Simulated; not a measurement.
# O8H4P2Cs2, PBE: a self-consistent calculation at fixed positions

Program: an electronic-structure code (development build), plane waves with its own PAW datasets. The cell is a slab in vacuum. It was generated, and needn't be a real material.

## Input

Lengths are in Å, energies in eV and positions fractional. Keys for the starting density, mixing and convergence are left out.

```yaml
crystal:
  lattice:
    - [7.912284, 0.0, 0.0]
    - [-1.565256, -4.781862, 0.0]
    - [0.0, 0.0, 14.785179]
  atoms:
    - { symbol: O, position: [0.312587, 0.850255, 0.04451] }
    - { symbol: O, position: [0.674797, 0.126781, 0.266536] }
    - { symbol: H, position: [0.346053, 0.185824, 0.040806] }
    - { symbol: H, position: [0.641763, 0.787448, 0.271731] }
    - { symbol: P, position: [0.221473, 0.510564, 0.041937] }
    - { symbol: P, position: [0.752865, 0.466429, 0.271273] }
    - { symbol: O, position: [0.383748, 0.359225, 0.038847] }
    - { symbol: O, position: [0.608182, 0.596899, 0.271169] }
    - { symbol: H, position: [0.010041, 0.470692, 0.377783] }
    - { symbol: H, position: [0.980197, 0.483773, 0.155837] }
    - { symbol: O, position: [0.133435, 0.410713, 0.393972] }
    - { symbol: O, position: [0.877057, 0.596315, 0.175622] }
    - { symbol: O, position: [0.880737, 0.605331, 0.360289] }
    - { symbol: O, position: [0.129696, 0.426413, 0.134849] }
    - { symbol: Cs, position: [0.267879, 0.033206, 0.269369] }
    - { symbol: Cs, position: [0.728382, 0.95611, 0.04068] }
kpoints:
  mp_grid: { grid: [3, 4, 1], shift: [0.0, 0.5, 0.0] }
magnetization:
  spin_polarized: false
scf:
  occupations: { method: fermi_dirac }
  lower_state_search: "off"
hamiltonian:
  pseudopotentials: { kind: paw }
  xc: pbe
basis:
  ecutwfc: 420
```

## Result

- Free energy: -17456.0738 eV per cell, -1091.0046 eV per atom (its zero depends on the PAW datasets)
- Energy extrapolated to zero smearing: -17455.8851 eV per cell
- Valence electrons: 80
- k-points at the start of the run: 6
- Spin: not polarised

Electrons near each atom are the smooth valence density's integral over a sphere (radii in Å: O 0.95, H 0.66, P 1.39, Cs 1.40). The spheres may overlap, only waves up to 11 Å⁻¹ are summed, and the values aren't ionic charges.

| Atom | Electrons |
|---|---|
| O 1 | 5.71 |
| O 2 | 5.74 |
| H 3 | 1.50 |
| H 4 | 1.20 |
| P 5 | 7.12 |
| P 6 | 8.19 |
| O 7 | 6.05 |
| O 8 | 6.16 |
| H 9 | 0.79 |
| H 10 | 0.76 |
| O 11 | 5.44 |
| O 12 | 5.78 |
| O 13 | 5.67 |
| O 14 | 5.85 |
| Cs 15 | 6.69 |
| Cs 16 | 6.67 |

Long-wave Fourier components of the smooth valence density, as its integral over the cell times exp(-iG·r), in electrons:

| h k l | d, Å | Re | Im |
|---|---|---|---|
| 0 0 1 | 14.785 | 19.7 | -52.2 |
| 1 0 0 | 7.520 | 2.34 | -1.13 |
| 0 0 2 | 7.393 | -6.44 | -5.10 |
| 1 0 1 | 6.703 | -2.05 | -11.0 |
| 1 0 -1 | 6.703 | -12.8 | -3.96 |
| 1 0 2 | 5.272 | -6.68 | -13.3 |
| 1 0 -2 | 5.272 | 4.09 | -17.6 |
| 0 0 3 | 4.928 | 18.7 | -5.86 |
| 0 1 0 | 4.782 | -15.2 | 0.26 |
| 1 -1 0 | 4.761 | -4.86 | -0.91 |
| 0 1 1 | 4.550 | 3.44 | 13.1 |
| 0 1 -1 | 4.550 | 3.12 | -10.7 |
| 1 -1 1 | 4.532 | -6.40 | 10.1 |
| 1 -1 -1 | 4.532 | 6.56 | 2.19 |

This state isn't known to be the ground state.
